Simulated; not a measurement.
# Lu2Si2Ta, r2SCAN: a self-consistent calculation at fixed positions

Program: an electronic-structure code (development build), plane waves with its own PAW datasets. The cell is a known structure type with other elements put in, at an estimated volume. It was generated, and needn't be a real material.

## Input

Lengths are in Å, energies in eV and positions fractional. Keys for the starting density, mixing and convergence are left out.

```yaml
crystal:
  lattice:
    - [0.0, 0.0, 3.989364]
    - [4.195762, -2.822767, 1.994682]
    - [4.195762, 2.822767, -1.994682]
  atoms:
    - { symbol: Lu, position: [0.5, 0.71113, 0.71113] }
    - { symbol: Lu, position: [0.5, 0.28887, 0.28887] }
    - { symbol: Si, position: [0.7893, 0.7107, 0.2893] }
    - { symbol: Si, position: [0.2107, 0.2893, 0.7107] }
    - { symbol: Ta, position: [0.0, 0.0, 0.0] }
kpoints:
  mp_grid: { grid: [6, 4, 4], shift: [0.0, 0.5, 0.5] }
magnetization:
  spin_polarized: false
scf:
  occupations: { method: fermi_dirac }
  lower_state_search: "off"
hamiltonian:
  pseudopotentials: { kind: paw }
  xc: r2scan
basis:
  ecutwfc: 500
```

## Result

- Free energy: -40712.7582 eV per cell, -8142.5516 eV per atom (its zero depends on the PAW datasets)
- Energy extrapolated to zero smearing: -40712.6964 eV per cell
- Valence electrons: 71
- k-points at the start of the run: 32
- Spin: not polarised

Electrons near each atom are the smooth valence density's integral over a sphere (radii in Å: Lu 1.40, Si 1.40, Ta 1.40). The spheres may overlap, only waves up to 11 Å⁻¹ are summed, and the values aren't ionic charges.

| Atom | Electrons |
|---|---|
| Lu 1 | 22.98 |
| Lu 2 | 22.98 |
| Si 3 | 3.72 |
| Si 4 | 3.72 |
| Ta 5 | 11.31 |

Long-wave Fourier components of the smooth valence density, as its integral over the cell times exp(-iG·r), in electrons:

| h k l | d, Å | Re | Im |
|---|---|---|---|
| 0 0 1 | 4.684 | -1.66 | 0.00 |
| 0 1 0 | 4.684 | -1.66 | 0.00 |
| 0 1 1 | 4.196 | -22.4 | 0.00 |
| 1 0 -1 | 3.603 | 13.8 | 0.00 |
| 1 1 0 | 3.603 | 13.8 | 0.00 |
| 1 0 0 | 3.258 | -28.1 | 0.00 |
| 1 1 -1 | 3.258 | -28.1 | 0.00 |
| 0 1 -1 | 2.823 | 37.5 | 0.00 |
| 1 0 -2 | 2.573 | 33.1 | 0.00 |
| 1 1 1 | 2.573 | 33.1 | 0.00 |
| 1 2 0 | 2.573 | 33.1 | 0.00 |
| 1 -1 -1 | 2.573 | 33.1 | 0.00 |
| 0 1 2 | 2.506 | 25.2 | 0.00 |
| 0 2 1 | 2.506 | 25.2 | 0.00 |

This state isn't known to be the ground state.
